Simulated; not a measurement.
# Ni4Ho4Sn4, PBE: a self-consistent calculation at fixed positions

Program: an electronic-structure code (development build), plane waves with its own PAW datasets. The cell is a known structure type with other elements put in, at an estimated volume. It was generated, and needn't be a real material.

## Input

Lengths are in Å, energies in eV and positions fractional. Keys for the starting density, mixing and convergence are left out.

```yaml
crystal:
  lattice:
    - [7.377603, 0.0, 0.0]
    - [0.0, 4.50325, 0.0]
    - [0.0, 0.0, 7.414868]
  atoms:
    - { symbol: Ni, position: [0.8139, 0.25, 0.6097] }
    - { symbol: Ni, position: [0.6861, 0.75, 0.1097] }
    - { symbol: Ni, position: [0.3139, 0.25, 0.8903] }
    - { symbol: Ni, position: [0.1861, 0.75, 0.3903] }
    - { symbol: Ho, position: [0.0115, 0.25, 0.1922] }
    - { symbol: Ho, position: [0.4885, 0.75, 0.6922] }
    - { symbol: Ho, position: [0.5115, 0.25, 0.3078] }
    - { symbol: Ho, position: [0.9885, 0.75, 0.8078] }
    - { symbol: Sn, position: [0.1959, 0.25, 0.5691] }
    - { symbol: Sn, position: [0.3041, 0.75, 0.0691] }
    - { symbol: Sn, position: [0.6959, 0.25, 0.9309] }
    - { symbol: Sn, position: [0.8041, 0.75, 0.4309] }
kpoints:
  mp_grid: { grid: [3, 4, 3], shift: [0.0, 0.5, 0.0] }
magnetization:
  spin_polarized: false
scf:
  occupations: { method: gaussian, width: 0.2633 }
  lower_state_search: "off"
hamiltonian:
  pseudopotentials: { kind: paw }
  xc: pbe
basis:
  ecutwfc: 420
```

## Result

- Free energy: -92730.7471 eV per cell, -7727.5623 eV per atom (its zero depends on the PAW datasets)
- Energy extrapolated to zero smearing: -92729.2553 eV per cell
- Valence electrons: 212
- k-points at the start of the run: 8
- Spin: not polarised

Electrons near each atom are the smooth valence density's integral over a sphere (radii in Å: Ni 1.38, Ho 1.40, Sn 1.40). The spheres may overlap, only waves up to 11 Å⁻¹ are summed, and the values aren't ionic charges.

| Atom | Electrons |
|---|---|
| Ni 1 | 17.63 |
| Ni 2 | 17.63 |
| Ni 3 | 17.63 |
| Ni 4 | 17.63 |
| Ho 5 | 18.96 |
| Ho 6 | 18.96 |
| Ho 7 | 18.96 |
| Ho 8 | 18.96 |
| Sn 9 | 12.51 |
| Sn 10 | 12.51 |
| Sn 11 | 12.51 |
| Sn 12 | 12.51 |

Long-wave Fourier components of the smooth valence density, as its integral over the cell times exp(-iG·r), in electrons:

| h k l | d, Å | Re | Im |
|---|---|---|---|
| 1 0 1 | 5.230 | -8.46 | 0.00 |
| 1 0 -1 | 5.230 | -8.46 | 0.00 |
| 0 1 1 | 3.849 | -3.68 | 0.00 |
| 0 1 -1 | 3.849 | 3.68 | 0.00 |
| 0 0 2 | 3.707 | -9.99 | 0.00 |
| 2 0 0 | 3.689 | -10.5 | 0.00 |
| 1 1 1 | 3.413 | -11.5 | 0.00 |
| 1 1 -1 | 3.413 | -11.5 | 0.00 |
| 1 -1 1 | 3.413 | 11.5 | 0.00 |
| 1 -1 -1 | 3.413 | 11.5 | 0.00 |
| 1 0 2 | 3.313 | 23.4 | 0.00 |
| 1 0 -2 | 3.313 | -23.4 | 0.00 |
| 2 0 1 | 3.303 | -24.5 | 0.00 |
| 2 0 -1 | 3.303 | 24.5 | 0.00 |

This state isn't known to be the ground state.
